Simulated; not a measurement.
# MoP, PBE: a self-consistent calculation at fixed positions

Program: an electronic-structure code (development build), plane waves with its own PAW datasets. The cell matches entry 1539074 of the Crystallography Open Database, at 0.990 times its volume per atom.

## Input

Lengths are in Å, energies in eV and positions fractional. Keys for the starting density, mixing and convergence are left out.

```yaml
crystal:
  lattice:
    - [3.212336, 0.0, 0.0]
    - [-1.606168, 2.781965, 0.0]
    - [0.0, 0.0, 3.180442]
  atoms:
    - { symbol: Mo, position: [0.0, 0.0, 0.0] }
    - { symbol: P, position: [0.3333, 0.6667, 0.5] }
kpoints:
  mp_grid: { grid: [6, 6, 6], shift: [0.0, 0.0, 0.5] }
magnetization:
  spin_polarized: false
scf:
  occupations: { method: fermi_dirac, width: 0.1488 }
  lower_state_search: "off"
hamiltonian:
  pseudopotentials: { kind: paw }
  xc: pbe
basis:
  ecutwfc: 420
```

## Result

- Free energy: -5713.0690 eV per cell, -2856.5345 eV per atom (its zero depends on the PAW datasets)
- Energy extrapolated to zero smearing: -5713.0326 eV per cell
- Valence electrons: 19
- k-points at the start of the run: 39
- Spin: not polarised

Electrons near each atom are the smooth valence density's integral over a sphere (radii in Å: Mo 1.40, P 1.39). The spheres may overlap, only waves up to 11 Å⁻¹ are summed, and the values aren't ionic charges.

| Atom | Electrons |
|---|---|
| Mo 1 | 13.02 |
| P 2 | 5.25 |

Long-wave Fourier components of the smooth valence density, as its integral over the cell times exp(-iG·r), in electrons:

| h k l | d, Å | Re | Im |
|---|---|---|---|
| 0 0 1 | 3.180 | 6.21 | 0.00 |
| 0 1 0 | 2.782 | 6.35 | 1.27 |
| 1 0 0 | 2.782 | 6.35 | -1.27 |
| 1 -1 0 | 2.782 | 6.34 | 1.27 |
| 0 1 1 | 2.094 | 4.93 | -0.41 |
| 0 1 -1 | 2.094 | 4.93 | -0.41 |
| 1 0 1 | 2.094 | 4.93 | 0.41 |
| 1 0 -1 | 2.094 | 4.93 | 0.41 |
| 1 -1 1 | 2.094 | 4.93 | -0.41 |
| 1 -1 -1 | 2.094 | 4.93 | -0.41 |
| 1 1 0 | 1.606 | 2.54 | 0.00 |
| 1 -2 0 | 1.606 | 2.54 | 0.00 |
| 2 -1 0 | 1.606 | 2.54 | 0.00 |
| 0 0 2 | 1.590 | 2.36 | 0.00 |

This state isn't known to be the ground state.
